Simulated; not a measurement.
# NLa, PBE with spin-orbit coupling: a self-consistent calculation at fixed positions

Program: an electronic-structure code (development build), plane waves with its own PAW datasets. The cell matches entry 1538270 of the Crystallography Open Database, at 0.977 times its volume per atom.

## Input

Lengths are in Å, energies in eV and positions fractional. Keys for the starting density, mixing and convergence are left out.

```yaml
crystal:
  lattice:
    - [0.0, 2.614779, 2.614779]
    - [2.614779, 0.0, 2.614779]
    - [2.614779, 2.614779, 0.0]
  atoms:
    - { symbol: "N", position: [0.5, 0.5, 0.5] }
    - { symbol: La, position: [0.0, 0.0, 0.0] }
kpoints:
  mp_grid: { grid: [6, 6, 6], shift: [0.0, 0.0, 0.0] }
magnetization:
  noncollinear: true
  spin_orbit: true
scf:
  occupations: { method: fermi_dirac }
hamiltonian:
  pseudopotentials: { kind: paw_fr }
  xc: pbe
basis:
  ecutwfc: 420
```

## Result

- Free energy: -6641.9408 eV per cell, -3320.9704 eV per atom (its zero depends on the PAW datasets)
- Energy extrapolated to zero smearing: -6641.9352 eV per cell
- Valence electrons: 16
- k-points at the start of the run: 16
- Spin: spinor wavefunctions, with every site's spin moment under 0.01 μB

Electrons near each atom are the smooth valence density's integral over a sphere (radii in Å: N 1.02, La 1.40). The spheres may overlap, only waves up to 11 Å⁻¹ are summed, and the values aren't ionic charges.

| Atom | Electrons |
|---|---|
| N 1 | 4.76 |
| La 2 | 8.31 |

Long-wave Fourier components of the smooth valence density, as its integral over the cell times exp(-iG·r), in electrons:

| h k l | d, Å | Re | Im |
|---|---|---|---|
| 0 0 1 | 3.019 | 0.56 | 0.00 |
| 0 1 0 | 3.019 | 0.56 | 0.00 |
| 1 0 0 | 3.019 | 0.56 | 0.00 |
| 1 1 1 | 3.019 | 0.56 | 0.00 |
| 0 1 1 | 2.615 | 6.24 | 0.00 |
| 1 0 1 | 2.615 | 6.24 | 0.00 |
| 1 1 0 | 2.615 | 6.24 | 0.00 |
| 1 1 2 | 1.849 | 2.68 | 0.00 |
| 1 -1 0 | 1.849 | 2.68 | 0.00 |
| 0 1 -1 | 1.849 | 2.68 | 0.00 |
| 1 0 -1 | 1.849 | 2.68 | 0.00 |
| 1 2 1 | 1.849 | 2.68 | 0.00 |
| 2 1 1 | 1.849 | 2.68 | 0.00 |
| 0 2 1 | 1.577 | -0.81 | 0.00 |

This state isn't known to be the ground state.
